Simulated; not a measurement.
# Mn4C4O12, PBE +U: a self-consistent calculation at fixed positions

Program: an electronic-structure code (development build), plane waves with its own PAW datasets. The cell is a known structure type with other elements put in, at an estimated volume. It was generated, and needn't be a real material.

## Input

Lengths are in Å, energies in eV and positions fractional. Keys for the starting density, mixing and convergence are left out.

```yaml
crystal:
  lattice:
    - [2.338942, 4.05116847, 0.0]
    - [7.01682798, -4.05116847, 0.0]
    - [-2.33894299, 1.35038585, 4.98216063]
  atoms:
    - { symbol: Mn, position: [0.0, 0.0, 0.0] }
    - { symbol: Mn, position: [0.5, 0.5, 0.0] }
    - { symbol: Mn, position: [0.0, 0.5, 0.5] }
    - { symbol: Mn, position: [0.5, 0.0, 0.5] }
    - { symbol: C, position: [0.0, 0.25, 0.75] }
    - { symbol: C, position: [0.5, 0.75, 0.75] }
    - { symbol: C, position: [0.0, 0.75, 0.25] }
    - { symbol: C, position: [0.5, 0.25, 0.25] }
    - { symbol: O, position: [0.2201, 0.75, 0.75] }
    - { symbol: O, position: [0.7201, 0.25, 0.75] }
    - { symbol: O, position: [0.13995, 0.38995, 0.75] }
    - { symbol: O, position: [0.63995, 0.88995, 0.75] }
    - { symbol: O, position: [0.13995, 0.11005, 0.75] }
    - { symbol: O, position: [0.63995, 0.61005, 0.75] }
    - { symbol: O, position: [0.2799, 0.75, 0.25] }
    - { symbol: O, position: [0.7799, 0.25, 0.25] }
    - { symbol: O, position: [0.36005, 0.11005, 0.25] }
    - { symbol: O, position: [0.86005, 0.61005, 0.25] }
    - { symbol: O, position: [0.36005, 0.38995, 0.25] }
    - { symbol: O, position: [0.86005, 0.88995, 0.25] }
kpoints:
  mp_grid: { grid: [4, 3, 4], shift: [0.0, 0.5, 0.0] }
magnetization:
  spin_polarized: true
scf:
  occupations: { method: fermi_dirac }
hamiltonian:
  pseudopotentials: { kind: paw }
  xc: pbe
  hubbard:
    projectors: all-electron-ortho-atomic
    sites: [{ species: Mn, l: d, u: 5.62, j: 0.83 }]
basis:
  ecutwfc: 420
```

## Result

- Free energy: -23403.0443 eV per cell, -1170.1522 eV per atom (its zero depends on the PAW datasets)
- Energy extrapolated to zero smearing: -23403.0443 eV per cell
- Valence electrons: 148
- k-points at the start of the run: 26 (the crystal's symmetry wasn't imposed)
- Spin: collinear
- Total spin moment of the cell: about 0.0 μB

Electrons near each atom are the smooth valence density's integral over a sphere (radii in Å: Mn 1.40, C 1.06, O 0.95). The spheres may overlap, only waves up to 11 Å⁻¹ are summed, and the values aren't ionic charges. The spin moments are the program's own, from other spheres that don't overlap.

| Atom | Electrons | Spin moment, μB |
|---|---|---|
| Mn 1 | 14.36 | -4.18 |
| Mn 2 | 14.36 | -4.18 |
| Mn 3 | 14.36 | 4.18 |
| Mn 4 | 14.36 | 4.18 |
| C 5 | 5.70 | 0.00 |
| C 6 | 5.70 | 0.00 |
| C 7 | 5.70 | 0.00 |
| C 8 | 5.70 | 0.00 |
| O 9 | 5.98 | 0.00 |
| O 10 | 5.98 | 0.00 |
| O 11 | 5.98 | 0.00 |
| O 12 | 5.98 | 0.00 |
| O 13 | 5.98 | 0.00 |
| O 14 | 5.98 | 0.00 |
| O 15 | 5.98 | 0.00 |
| O 16 | 5.98 | 0.00 |
| O 17 | 5.98 | 0.00 |
| O 18 | 5.98 | 0.00 |
| O 19 | 5.98 | 0.00 |
| O 20 | 5.98 | 0.00 |

Long-wave Fourier components of the smooth valence density, as its integral over the cell times exp(-iG·r), in electrons:

| h k l | d, Å | Re | Im |
|---|---|---|---|
| 0 2 0 | 3.562 | 23.4 | 0.00 |
| 1 1 -1 | 3.562 | 23.4 | 0.00 |
| 1 -1 1 | 3.562 | 23.4 | 0.00 |
| 1 -1 -1 | 2.747 | 56.8 | 0.00 |
| 0 2 -2 | 2.747 | 56.8 | 0.00 |
| 1 1 1 | 2.747 | 56.8 | 0.00 |
| 0 0 2 | 2.491 | -16.5 | 0.00 |
| 1 -3 1 | 2.339 | 21.5 | 0.00 |
| 2 0 0 | 2.339 | 21.5 | 0.00 |
| 1 3 -1 | 2.339 | 21.5 | 0.00 |
| 1 -3 0 | 2.117 | 30.6 | 0.00 |
| 2 0 -1 | 2.117 | -30.6 | 0.00 |
| 1 3 -2 | 2.117 | 30.6 | 0.00 |
| 1 -3 2 | 2.117 | -30.6 | 0.00 |

This state isn't known to be the ground state.
